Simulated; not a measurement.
# Cl10Sb2, PBE: a self-consistent calculation at fixed positions

Program: an electronic-structure code (development build), plane waves with its own PAW datasets. The cell is strained, with displaced atoms. It was generated, and needn't be a real material.

## Input

Lengths are in Å, energies in eV and positions fractional. Keys for the starting density, mixing and convergence are left out.

```yaml
crystal:
  lattice:
    - [3.794167, 6.532685, 0.002684]
    - [-3.59741, 6.419087, -0.073949]
    - [0.081954, -0.044001, 8.154535]
  atoms:
    - { symbol: Cl, position: [0.297766, 0.326485, 0.521828] }
    - { symbol: Cl, position: [0.662582, 0.672946, 0.043927] }
    - { symbol: Cl, position: [0.33109, 0.320439, 0.948557] }
    - { symbol: Cl, position: [0.681268, 0.64252, 0.436147] }
    - { symbol: Sb, position: [0.328597, 0.31719, 0.232709] }
    - { symbol: Sb, position: [0.662503, 0.697522, 0.745679] }
    - { symbol: Cl, position: [0.172486, 0.143565, 0.267862] }
    - { symbol: Cl, position: [0.860289, 0.28757, 0.757636] }
    - { symbol: Cl, position: [0.677016, 0.153215, 0.240848] }
    - { symbol: Cl, position: [0.835781, 0.840172, 0.743933] }
    - { symbol: Cl, position: [0.196863, 0.65581, 0.248023] }
    - { symbol: Cl, position: [0.334015, 0.849915, 0.738205] }
kpoints:
  mp_grid: { grid: [3, 3, 3], shift: [0.5, 0.0, 0.5] }
magnetization:
  spin_polarized: false
scf:
  occupations: { method: fermi_dirac }
  lower_state_search: "off"
hamiltonian:
  pseudopotentials: { kind: paw }
  xc: pbe
basis:
  ecutwfc: 420
```

## Result

- Free energy: -23769.2650 eV per cell, -1980.7721 eV per atom (its zero depends on the PAW datasets)
- Energy extrapolated to zero smearing: -23769.2642 eV per cell
- Valence electrons: 100
- k-points at the start of the run: 14
- Spin: not polarised

Electrons near each atom are the smooth valence density's integral over a sphere (radii in Å: Cl 1.28, Sb 1.40). The spheres may overlap, only waves up to 11 Å⁻¹ are summed, and the values aren't ionic charges.

| Atom | Electrons |
|---|---|
| Cl 1 | 6.25 |
| Cl 2 | 6.17 |
| Cl 3 | 6.23 |
| Cl 4 | 6.13 |
| Sb 5 | 13.61 |
| Sb 6 | 13.47 |
| Cl 7 | 6.32 |
| Cl 8 | 6.10 |
| Cl 9 | 6.23 |
| Cl 10 | 6.39 |
| Cl 11 | 6.32 |
| Cl 12 | 6.31 |

Long-wave Fourier components of the smooth valence density, as the integral over the cell of the density times exp(-iG·r), in electrons:

| h k l | d, Å | Re | Im |
|---|---|---|---|
| 0 0 1 | 8.153 | 0.37 | -1.30 |
| 1 0 0 | 6.503 | -17.3 | -1.68 |
| 1 1 0 | 6.473 | -22.1 | -1.58 |
| 0 1 0 | 6.333 | -12.3 | -1.10 |
| 1 0 1 | 5.115 | -26.3 | 2.02 |
| 1 1 -1 | 5.098 | -21.6 | 3.32 |
| 0 1 -1 | 5.059 | 24.3 | -4.31 |
| 1 0 -1 | 5.053 | 22.0 | -1.36 |
| 1 1 1 | 5.042 | 22.4 | 1.62 |
| 0 1 1 | 4.946 | -24.1 | 2.18 |
| 0 0 2 | 4.076 | -32.8 | -0.52 |
| 2 1 0 | 3.777 | 28.2 | 1.83 |
| 1 -1 0 | 3.694 | 28.8 | 3.95 |
| 1 2 0 | 3.678 | 27.6 | -1.23 |

This state isn't known to be the ground state.
